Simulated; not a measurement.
# Tl2Tm2, a composed functional: a self-consistent calculation at fixed positions

Program: an electronic-structure code (development build), plane waves with its own PAW datasets. The cell is strained, with displaced atoms. It was generated, and needn't be a real material.

## Input

Lengths are in Å, energies in eV and positions fractional. Keys for the starting density, mixing and convergence are left out.

```yaml
crystal:
  lattice:
    - [3.899908, 0.028645, -3.907033]
    - [0.04265, 3.8977, 0.014004]
    - [3.996692, 0.056654, 4.003817]
  atoms:
    - { symbol: Tl, position: [0.909326, 0.102684, 0.040628] }
    - { symbol: Tl, position: [0.514559, 0.992934, 0.546434] }
    - { symbol: Tm, position: [0.980867, 0.527835, 0.552782] }
    - { symbol: Tm, position: [0.483412, 0.411211, 0.057062] }
kpoints:
  mp_grid: { grid: [3, 5, 3], shift: [0.0, 0.5, 0.5] }
magnetization:
  spin_polarized: false
scf:
  occupations: { method: fermi_dirac }
  lower_state_search: "off"
hamiltonian:
  pseudopotentials: { kind: paw }
  xc: { exchange: pbe, correlation: pbe }
basis:
  ecutwfc: 420
```

## Result

- Free energy: -48711.9495 eV per cell, -12177.9874 eV per atom (its zero depends on the PAW datasets)
- Energy extrapolated to zero smearing: -48711.5734 eV per cell
- Valence electrons: 72
- k-points at the start of the run: 23
- Spin: not polarised

Electrons near each atom are the smooth valence density's integral over a sphere (radii in Å: Tl 1.40, Tm 1.40). The spheres may overlap, only waves up to 11 Å⁻¹ are summed, and the values aren't ionic charges.

| Atom | Electrons |
|---|---|
| Tl 1 | 11.42 |
| Tl 2 | 11.35 |
| Tm 3 | 20.78 |
| Tm 4 | 20.88 |

Long-wave Fourier components of the smooth valence density, as its integral over the cell times exp(-iG·r), in electrons:

| h k l | d, Å | Re | Im |
|---|---|---|---|
| 0 0 1 | 5.656 | -0.08 | -0.13 |
| 1 0 0 | 5.520 | -1.69 | 7.03 |
| 1 0 -1 | 3.954 | -17.6 | -7.60 |
| 1 0 1 | 3.947 | -18.3 | 7.75 |
| 0 1 0 | 3.897 | -17.0 | -11.3 |
| 0 1 1 | 3.240 | -4.36 | -15.3 |
| 1 1 0 | 3.199 | -3.43 | 10.7 |
| 0 1 -1 | 3.179 | 6.03 | -15.6 |
| 1 -1 0 | 3.168 | -5.68 | -4.08 |
| 0 0 2 | 2.828 | 34.5 | -26.1 |
| 1 1 1 | 2.803 | 40.6 | -5.35 |
| 1 -1 -1 | 2.785 | 34.1 | 14.7 |
| 1 1 -1 | 2.766 | 34.6 | 19.6 |
| 2 0 0 | 2.760 | 37.9 | 11.2 |

This state isn't known to be the ground state.
